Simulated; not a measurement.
# P2I4, HSE06: a self-consistent calculation at fixed positions

Program: an electronic-structure code (development build), plane waves with its own PAW datasets. The cell matches entry 2004493 of the Crystallography Open Database, at 0.999 times its volume per atom.

## Input

Lengths are in Å, energies in eV and positions fractional. Keys for the starting density, mixing and convergence are left out.

```yaml
crystal:
  lattice:
    - [4.459828, 0.0, 0.0]
    - [1.006846, 6.969799, 0.0]
    - [2.042773, 0.897664, 6.996902]
  atoms:
    - { symbol: P, position: [0.607, 0.1395, 0.9628] }
    - { symbol: P, position: [0.393, 0.8605, 0.0372] }
    - { symbol: I, position: [0.44239, 0.22834, 0.66245] }
    - { symbol: I, position: [0.55761, 0.77166, 0.33755] }
    - { symbol: I, position: [0.18239, 0.3085, 0.19424] }
    - { symbol: I, position: [0.81761, 0.6915, 0.80576] }
kpoints:
  mp_grid: { grid: [3, 2, 2], shift: [0, 0, 0] }
magnetization:
  spin_polarized: false
scf:
  occupations: { method: fermi_dirac }
hamiltonian:
  pseudopotentials: { kind: paw }
  xc: hse06
basis:
  ecutwfc: 420
```

## Result

The hybrid ran on the mesh above. Its free energy and density were then corrected to a 4×3×3 mesh, by adding the change that a PBE run showed between the two meshes.

- Free energy: -31582.7633 eV per cell, -5263.7939 eV per atom (its zero depends on the PAW datasets)
- Valence electrons: 78
- k-points at the start of the run: 8
- Spin: not polarised

Electrons near each atom are the smooth valence density's integral over a sphere (radii in Å: P 1.39, I 1.40). The spheres may overlap, only waves up to 11 Å⁻¹ are summed, and the values aren't ionic charges.

| Atom | Electrons |
|---|---|
| P 1 | 4.49 |
| P 2 | 4.49 |
| I 3 | 15.09 |
| I 4 | 15.09 |
| I 5 | 15.09 |
| I 6 | 15.09 |

Long-wave Fourier components of the smooth valence density, as its integral over the cell times exp(-iG·r), in electrons:

| h k l | d, Å | Re | Im |
|---|---|---|---|
| 0 0 1 | 6.997 | 2.44 | 0.00 |
| 0 1 0 | 6.913 | -1.59 | 0.00 |
| 0 1 1 | 5.264 | -0.88 | 0.00 |
| 0 1 -1 | 4.632 | -1.69 | 0.00 |
| 1 0 0 | 4.261 | -17.8 | 0.00 |
| 1 0 1 | 4.153 | -2.99 | 0.00 |
| 1 1 1 | 3.875 | -23.0 | 0.00 |
| 1 1 0 | 3.808 | -35.4 | 0.00 |
| 0 0 2 | 3.498 | -23.8 | 0.00 |
| 1 -1 0 | 3.470 | 16.7 | 0.00 |
| 0 2 0 | 3.457 | -39.1 | 0.00 |
| 1 -1 1 | 3.311 | 31.8 | 0.00 |
| 0 1 2 | 3.295 | -24.0 | 0.00 |
| 1 0 -1 | 3.279 | 23.4 | 0.00 |

This state isn't known to be the ground state.
